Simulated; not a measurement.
# AgZn, PBE: a self-consistent calculation at fixed positions

Program: an electronic-structure code (development build), plane waves with its own PAW datasets. The cell is strained, with displaced atoms. It was generated, and needn't be a real material.

## Input

Lengths are in Å, energies in eV and positions fractional. Keys for the starting density, mixing and convergence are left out.

```yaml
crystal:
  lattice:
    - [3.154968, 0.026594, 0.022465]
    - [0.026594, 3.176803, 0.022364]
    - [0.022465, 0.022364, 3.028017]
  atoms:
    - { symbol: Ag, position: [0.033246, 0.047832, 0.965392] }
    - { symbol: Zn, position: [0.426008, 0.508713, 0.540179] }
kpoints:
  mp_grid: { grid: [6, 6, 6], shift: [0.5, 0.0, 0.0] }
magnetization:
  spin_polarized: false
scf:
  occupations: { method: fermi_dirac }
  lower_state_search: "off"
hamiltonian:
  pseudopotentials: { kind: paw }
  xc: pbe
basis:
  ecutwfc: 420
```

## Result

- Free energy: -10909.1630 eV per cell, -5454.5815 eV per atom (its zero depends on the PAW datasets)
- Energy extrapolated to zero smearing: -10909.1561 eV per cell
- Valence electrons: 31
- k-points at the start of the run: 108
- Spin: not polarised

Electrons near each atom are the smooth valence density's integral over a sphere (radii in Å: Ag 1.40, Zn 1.40). The spheres may overlap, only waves up to 11 Å⁻¹ are summed, and the values aren't ionic charges.

| Atom | Electrons |
|---|---|
| Ag 1 | 18.30 |
| Zn 2 | 11.57 |

Long-wave Fourier components of the smooth valence density, as its integral over the cell times exp(-iG·r), in electrons:

| h k l | d, Å | Re | Im |
|---|---|---|---|
| 0 1 0 | 3.176 | 3.86 | -3.43 |
| 1 0 0 | 3.154 | 5.04 | -6.63 |
| 0 0 1 | 3.028 | 4.20 | 4.88 |
| 1 1 0 | 2.257 | 14.8 | -1.93 |
| 1 -1 0 | 2.220 | 15.4 | 4.29 |
| 0 1 1 | 2.207 | 15.9 | -2.86 |
| 1 0 1 | 2.200 | 16.1 | 1.53 |
| 0 1 -1 | 2.176 | 14.7 | -3.25 |
| 1 0 -1 | 2.169 | 13.5 | 0.64 |
| 1 1 1 | 1.827 | 1.17 | -3.03 |
| 1 1 -1 | 1.792 | 0.72 | -8.28 |
| 1 -1 1 | 1.790 | 1.14 | 0.62 |
| 1 -1 -1 | 1.790 | 2.86 | -4.94 |
| 0 2 0 | 1.588 | 9.80 | -3.78 |

This state isn't known to be the ground state.
